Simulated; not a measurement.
# Ti4As6Br2, r2SCAN: a self-consistent calculation at fixed positions

Program: an electronic-structure code (development build), plane waves with its own PAW datasets. The cell is a known structure type with other elements put in, at an estimated volume. It was generated, and needn't be a real material.

## Input

Lengths are in Å, energies in eV and positions fractional. Keys for the starting density, mixing and convergence are left out.

```yaml
crystal:
  lattice:
    - [3.95011853, 4.48500043, 0.0]
    - [3.95011853, -4.48500043, 0.0]
    - [1.49215858, 0.0, -7.46753531]
  atoms:
    - { symbol: Ti, position: [0.153, 0.847, 0.0] }
    - { symbol: Ti, position: [0.847, 0.153, 0.5] }
    - { symbol: Ti, position: [0.644, 0.36, 0.914] }
    - { symbol: Ti, position: [0.36, 0.644, 0.414] }
    - { symbol: As, position: [0.168, 0.074, 0.683] }
    - { symbol: As, position: [0.074, 0.168, 0.183] }
    - { symbol: As, position: [0.032, 0.452, 0.961] }
    - { symbol: As, position: [0.452, 0.032, 0.461] }
    - { symbol: As, position: [0.417, 0.323, 0.243] }
    - { symbol: As, position: [0.323, 0.417, 0.743] }
    - { symbol: Br, position: [0.623, 0.883, 0.96] }
    - { symbol: Br, position: [0.883, 0.623, 0.46] }
kpoints:
  mp_grid: { grid: [3, 3, 3], shift: [0.5, 0.5, 0.5] }
magnetization:
  spin_polarized: false
scf:
  occupations: { method: fermi_dirac, width: 0.0127 }
  lower_state_search: "off"
hamiltonian:
  pseudopotentials: { kind: paw }
  xc: r2scan
basis:
  ecutwfc: 500
```

## Result

- Free energy: -44790.7945 eV per cell, -3732.5662 eV per atom (its zero depends on the PAW datasets)
- Energy extrapolated to zero smearing: -44790.7886 eV per cell
- Valence electrons: 152
- k-points at the start of the run: 10
- Spin: not polarised

Electrons near each atom are the smooth valence density's integral over a sphere (radii in Å: Ti 1.40, As 1.40, Br 1.40). The spheres may overlap, only waves up to 11 Å⁻¹ are summed, and the values aren't ionic charges.

| Atom | Electrons |
|---|---|
| Ti 1 | 10.75 |
| Ti 2 | 10.75 |
| Ti 3 | 10.79 |
| Ti 4 | 10.79 |
| As 5 | 14.47 |
| As 6 | 14.47 |
| As 7 | 14.61 |
| As 8 | 14.61 |
| As 9 | 14.49 |
| As 10 | 14.49 |
| Br 11 | 6.08 |
| Br 12 | 6.08 |

Long-wave Fourier components of the smooth valence density, as its integral over the cell times exp(-iG·r), in electrons:

| h k l | d, Å | Re | Im |
|---|---|---|---|
| 0 1 0 | 5.863 | 0.37 | -35.0 |
| 1 0 0 | 5.863 | 0.37 | -35.0 |
| 0 1 1 | 4.984 | -20.8 | -5.83 |
| 1 0 1 | 4.984 | 20.8 | 5.83 |
| 1 -1 0 | 4.485 | 8.26 | 0.00 |
| 0 1 -1 | 4.311 | -16.4 | 4.03 |
| 1 0 -1 | 4.311 | 16.4 | -4.03 |
| 1 1 0 | 3.873 | 3.06 | -2.44 |
| 1 -1 1 | 3.845 | 2.81 | -7.14 |
| 1 -1 -1 | 3.845 | -2.81 | -7.14 |
| 0 0 2 | 3.734 | 13.7 | 10.3 |
| 0 1 2 | 3.385 | -3.05 | 5.58 |
| 1 0 2 | 3.385 | -3.05 | 5.58 |
| 1 1 2 | 2.998 | -13.0 | -8.57 |

This state isn't known to be the ground state.
